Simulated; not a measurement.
# InLu3N, a composed functional: a self-consistent calculation at fixed positions

Program: an electronic-structure code (development build), plane waves with its own PAW datasets. The cell is disordered. It was generated, and needn't be a real material.

## Input

Lengths are in Å, energies in eV and positions fractional. Keys for the starting density, mixing and convergence are left out.

```yaml
crystal:
  lattice:
    - [4.933054, -0.757748, -0.410334]
    - [-0.493892, 5.557168, -0.481021]
    - [-0.681466, -0.011614, 4.189844]
  atoms:
    - { symbol: In, position: [0.970167, 0.759732, 0.085952] }
    - { symbol: Lu, position: [0.030616, 0.266759, 0.008664] }
    - { symbol: Lu, position: [0.381949, 0.960578, 0.702494] }
    - { symbol: Lu, position: [0.64443, 0.475812, 0.465044] }
    - { symbol: "N", position: [0.835206, 0.927192, 0.50676] }
kpoints:
  mp_grid: { grid: [4, 4, 5], shift: [0.5, 0.5, 0.0] }
magnetization:
  spin_polarized: false
scf:
  occupations: { method: fermi_dirac }
  lower_state_search: "off"
hamiltonian:
  pseudopotentials: { kind: paw }
  xc: { exchange: b88, correlation: none }
basis:
  ecutwfc: 420
```

## Result

- Free energy: -49877.2564 eV per cell, -9975.4513 eV per atom (its zero depends on the PAW datasets)
- Energy extrapolated to zero smearing: -49877.1886 eV per cell
- Valence electrons: 93
- k-points at the start of the run: 40
- Spin: not polarised

Electrons near each atom are the smooth valence density's integral over a sphere (radii in Å: In 1.40, Lu 1.40, N 1.02). The spheres may overlap, only waves up to 11 Å⁻¹ are summed, and the values aren't ionic charges.

| Atom | Electrons |
|---|---|
| In 1 | 11.85 |
| Lu 2 | 23.02 |
| Lu 3 | 22.88 |
| Lu 4 | 22.97 |
| N 5 | 4.65 |

Long-wave Fourier components of the smooth valence density, as its integral over the cell times exp(-iG·r), in electrons:

| h k l | d, Å | Re | Im |
|---|---|---|---|
| 0 1 0 | 5.399 | 1.90 | -6.94 |
| 1 0 0 | 4.702 | 4.42 | 3.91 |
| 1 -1 0 | 4.103 | -0.30 | -14.0 |
| 0 0 1 | 4.084 | -1.32 | 8.89 |
| 1 0 -1 | 3.586 | 23.4 | -0.19 |
| 0 1 -1 | 3.493 | 9.27 | -32.6 |
| 1 1 0 | 3.167 | -2.79 | -32.4 |
| 1 -1 -1 | 3.097 | -5.23 | 43.6 |
| 0 1 1 | 3.063 | 5.56 | 8.78 |
| 1 1 -1 | 2.888 | -28.5 | 12.7 |
| 1 0 1 | 2.746 | 47.0 | -27.5 |
| 1 -1 1 | 2.727 | -1.76 | 8.31 |
| 0 2 0 | 2.700 | 9.00 | 19.0 |
| 1 -2 0 | 2.652 | -40.1 | 9.15 |

This state isn't known to be the ground state.
